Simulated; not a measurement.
# P3TeGe4Hf4, a composed functional: a self-consistent calculation at fixed positions

Program: an electronic-structure code (development build), plane waves with its own PAW datasets. The cell is a crystal's, with a point defect. It was generated, and needn't be a real material.

## Input

Lengths are in Å, energies in eV and positions fractional. Keys for the starting density, mixing and convergence are left out.

```yaml
crystal:
  lattice:
    - [7.231294, -0.091018, 0.048697]
    - [-0.045509, 3.550845, 0.012611]
    - [0.054108, 0.028024, 7.767105]
  atoms:
    - { symbol: P, position: [0.985056, 0.58152, 0.639323] }
    - { symbol: P, position: [0.504106, 0.559118, 0.627489] }
    - { symbol: Te, position: [0.260009, 0.97593, 0.404891] }
    - { symbol: P, position: [0.73178, 0.962504, 0.34936] }
    - { symbol: Ge, position: [0.984805, 0.99191, 0.019658] }
    - { symbol: Ge, position: [0.541982, 0.953538, 0.988763] }
    - { symbol: Ge, position: [0.224525, 0.496226, 0.033854] }
    - { symbol: Ge, position: [0.733597, 0.517823, 0.017749] }
    - { symbol: Hf, position: [0.994847, 0.550162, 0.280892] }
    - { symbol: Hf, position: [0.501402, 0.494686, 0.293315] }
    - { symbol: Hf, position: [0.277582, 0.049789, 0.714484] }
    - { symbol: Hf, position: [0.761977, 0.970143, 0.714356] }
kpoints:
  mp_grid: { grid: [3, 5, 3], shift: [0.0, 0.5, 0.5] }
magnetization:
  spin_polarized: false
scf:
  occupations: { method: fermi_dirac }
  lower_state_search: "off"
hamiltonian:
  pseudopotentials: { kind: paw }
  xc: { exchange: rpbe, correlation: vwn5 }
total_charge: -2
basis:
  ecutwfc: 420
```

## Result

- Free energy: -89953.4800 eV per cell, -7496.1233 eV per atom (its zero depends on the PAW datasets)
- Energy extrapolated to zero smearing: -89953.4254 eV per cell
- Valence electrons: 193
- k-points at the start of the run: 23
- Spin: not polarised

Electrons near each atom are the smooth valence density's integral over a sphere (radii in Å: P 1.39, Te 1.40, Ge 1.40, Hf 1.40). The spheres may overlap, only waves up to 11 Å⁻¹ are summed, and the values aren't ionic charges.

| Atom | Electrons |
|---|---|
| P 1 | 5.13 |
| P 2 | 5.18 |
| Te 3 | 14.95 |
| P 4 | 5.15 |
| Ge 5 | 13.57 |
| Ge 6 | 13.68 |
| Ge 7 | 13.41 |
| Ge 8 | 13.83 |
| Hf 9 | 24.55 |
| Hf 10 | 24.61 |
| Hf 11 | 24.47 |
| Hf 12 | 24.50 |

Long-wave Fourier components of the smooth valence density, as its integral over the cell times exp(-iG·r), in electrons:

| h k l | d, Å | Re | Im |
|---|---|---|---|
| 0 0 1 | 7.766 | 9.57 | -10.0 |
| 1 0 0 | 7.229 | -2.63 | -3.61 |
| 1 0 1 | 5.328 | -1.08 | 8.60 |
| 1 0 -1 | 5.255 | 9.67 | 16.8 |
| 0 0 2 | 3.883 | -27.1 | 0.13 |
| 2 0 0 | 3.615 | -7.63 | 2.71 |
| 0 1 0 | 3.550 | 7.76 | 12.0 |
| 1 0 2 | 3.441 | 5.85 | -8.34 |
| 1 0 -2 | 3.401 | -4.99 | 5.95 |
| 2 0 1 | 3.295 | -2.90 | -69.0 |
| 2 0 -1 | 3.260 | 13.6 | 45.6 |
| 0 1 1 | 3.238 | 0.33 | 62.8 |
| 0 1 -1 | 3.220 | -13.5 | -60.6 |
| 1 -1 0 | 3.219 | 9.12 | -9.72 |

This state isn't known to be the ground state.
